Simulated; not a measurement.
# Rb3Cl6Sc, r2SCAN: a self-consistent calculation at fixed positions

Program: an electronic-structure code (development build), plane waves with its own PAW datasets. The cell matches entry 7700433 of the Crystallography Open Database, at 1.034 times its volume per atom.

## Input

Lengths are in Å, energies in eV and positions fractional. Keys for the starting density, mixing and convergence are left out.

```yaml
crystal:
  lattice:
    - [0.0, 5.403813, 5.403813]
    - [5.403813, 0.0, 5.403813]
    - [5.403813, 5.403813, 0.0]
  atoms:
    - { symbol: Rb, position: [0.25, 0.25, 0.25] }
    - { symbol: Rb, position: [0.75, 0.75, 0.75] }
    - { symbol: Rb, position: [0.5, 0.5, 0.5] }
    - { symbol: Cl, position: [0.2299, 0.7701, 0.7701] }
    - { symbol: Cl, position: [0.7701, 0.2299, 0.7701] }
    - { symbol: Cl, position: [0.7701, 0.2299, 0.2299] }
    - { symbol: Cl, position: [0.2299, 0.7701, 0.2299] }
    - { symbol: Cl, position: [0.7701, 0.7701, 0.2299] }
    - { symbol: Cl, position: [0.2299, 0.2299, 0.7701] }
    - { symbol: Sc, position: [0.0, 0.0, 0.0] }
kpoints:
  mp_grid: { grid: [3, 3, 3], shift: [0.0, 0.0, 0.0] }
magnetization:
  spin_polarized: false
scf:
  occupations: { method: fermi_dirac }
  lower_state_search: "off"
hamiltonian:
  pseudopotentials: { kind: paw }
  xc: r2scan
basis:
  ecutwfc: 500
```

## Result

- Free energy: -18498.8473 eV per cell, -1849.8847 eV per atom (its zero depends on the PAW datasets)
- Energy extrapolated to zero smearing: -18498.8473 eV per cell
- Valence electrons: 80
- k-points at the start of the run: 4
- Spin: not polarised

Electrons near each atom are the smooth valence density's integral over a sphere (radii in Å: Rb 1.40, Cl 1.28, Sc 1.40). The spheres may overlap, only waves up to 11 Å⁻¹ are summed, and the values aren't ionic charges.

| Atom | Electrons |
|---|---|
| Rb 1 | 7.42 |
| Rb 2 | 7.42 |
| Rb 3 | 7.56 |
| Cl 4 | 6.27 |
| Cl 5 | 6.27 |
| Cl 6 | 6.27 |
| Cl 7 | 6.27 |
| Cl 8 | 6.27 |
| Cl 9 | 6.27 |
| Sc 10 | 9.54 |

Long-wave Fourier components of the smooth valence density, as its integral over the cell times exp(-iG·r), in electrons:

| h k l | d, Å | Re | Im |
|---|---|---|---|
| 0 0 1 | 6.240 | 6.55 | 0.00 |
| 0 1 0 | 6.240 | 6.55 | 0.00 |
| 1 0 0 | 6.240 | 6.55 | 0.00 |
| 1 1 1 | 6.240 | 6.55 | 0.00 |
| 0 1 1 | 5.404 | 14.1 | 0.00 |
| 1 0 1 | 5.404 | 14.1 | 0.00 |
| 1 1 0 | 5.404 | 14.1 | 0.00 |
| 0 1 -1 | 3.821 | 14.7 | 0.00 |
| 1 0 -1 | 3.821 | 14.7 | 0.00 |
| 1 1 2 | 3.821 | 14.7 | 0.00 |
| 1 2 1 | 3.821 | 14.7 | 0.00 |
| 1 -1 0 | 3.821 | 14.7 | 0.00 |
| 2 1 1 | 3.821 | 14.7 | 0.00 |
| 0 1 2 | 3.259 | 1.01 | 0.00 |

This state isn't known to be the ground state.
